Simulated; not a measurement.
# PdPtF6, r2SCAN: a self-consistent calculation at fixed positions

Program: an electronic-structure code (development build), plane waves with its own PAW datasets. The cell is strained, with displaced atoms. It was generated, and needn't be a real material. It carries a charge of +1 e.

## Input

Lengths are in Å, energies in eV and positions fractional. Keys for the starting density, mixing and convergence are left out.

```yaml
crystal:
  lattice:
    - [5.045199, 0.104729, 0.038833]
    - [-2.431901, 4.17357, -0.166234]
    - [-0.023683, -2.977866, 4.942758]
  atoms:
    - { symbol: Pd, position: [0.003842, 0.005574, 0.999943] }
    - { symbol: Pt, position: [0.496655, 0.000163, 0.501186] }
    - { symbol: F, position: [0.282541, 0.174175, 0.743241] }
    - { symbol: F, position: [0.570156, 0.843491, 0.72788] }
    - { symbol: F, position: [0.891517, 0.45475, 0.735068] }
    - { symbol: F, position: [0.727018, 0.837153, 0.265785] }
    - { symbol: F, position: [0.42552, 0.153922, 0.269574] }
    - { symbol: F, position: [0.110135, 0.551269, 0.268905] }
kpoints:
  mp_grid: { grid: [4, 5, 4], shift: [0.0, 0.5, 0.0] }
magnetization:
  spin_polarized: false
scf:
  occupations: { method: fermi_dirac }
  lower_state_search: "off"
hamiltonian:
  pseudopotentials: { kind: paw }
  xc: r2scan
total_charge: 1
basis:
  ecutwfc: 500
```

## Result

- Free energy: -24380.6101 eV per cell, -3047.5763 eV per atom (its zero depends on the PAW datasets)
- Energy extrapolated to zero smearing: -24380.5144 eV per cell
- Valence electrons: 77
- k-points at the start of the run: 42
- Spin: not polarised

Electrons near each atom are the smooth valence density's integral over a sphere (radii in Å: Pd 1.40, Pt 1.40, F 0.96). The spheres may overlap, only waves up to 11 Å⁻¹ are summed, and the values aren't ionic charges.

| Atom | Electrons |
|---|---|
| Pd 1 | 16.66 |
| Pt 2 | 17.80 |
| F 3 | 6.69 |
| F 4 | 6.69 |
| F 5 | 6.72 |
| F 6 | 6.67 |
| F 7 | 6.68 |
| F 8 | 6.74 |

Long-wave Fourier components of the smooth valence density, as the integral over the cell of the density times exp(-iG·r), in electrons:

| h k l | d, Å | Re | Im |
|---|---|---|---|
| 0 0 1 | 4.836 | -3.38 | 0.14 |
| 1 0 0 | 4.197 | -3.09 | -0.73 |
| 0 1 -1 | 4.125 | -3.66 | -0.46 |
| 1 -1 0 | 4.023 | -2.84 | -0.25 |
| 1 0 -1 | 3.804 | 27.1 | 0.13 |
| 1 -1 1 | 3.746 | 26.3 | 0.01 |
| 0 1 0 | 3.541 | 25.7 | -0.40 |
| 0 1 -2 | 2.847 | 19.6 | -0.21 |
| 1 0 1 | 2.774 | 20.1 | -0.66 |
| 1 -1 -1 | 2.693 | 20.3 | 0.05 |
| 2 -1 0 | 2.521 | 3.70 | 0.34 |
| 1 1 -1 | 2.501 | 4.88 | -0.21 |
| 1 -1 2 | 2.453 | 4.49 | 0.46 |
| 1 0 -2 | 2.447 | 2.71 | -0.65 |

This state isn't known to be the ground state.
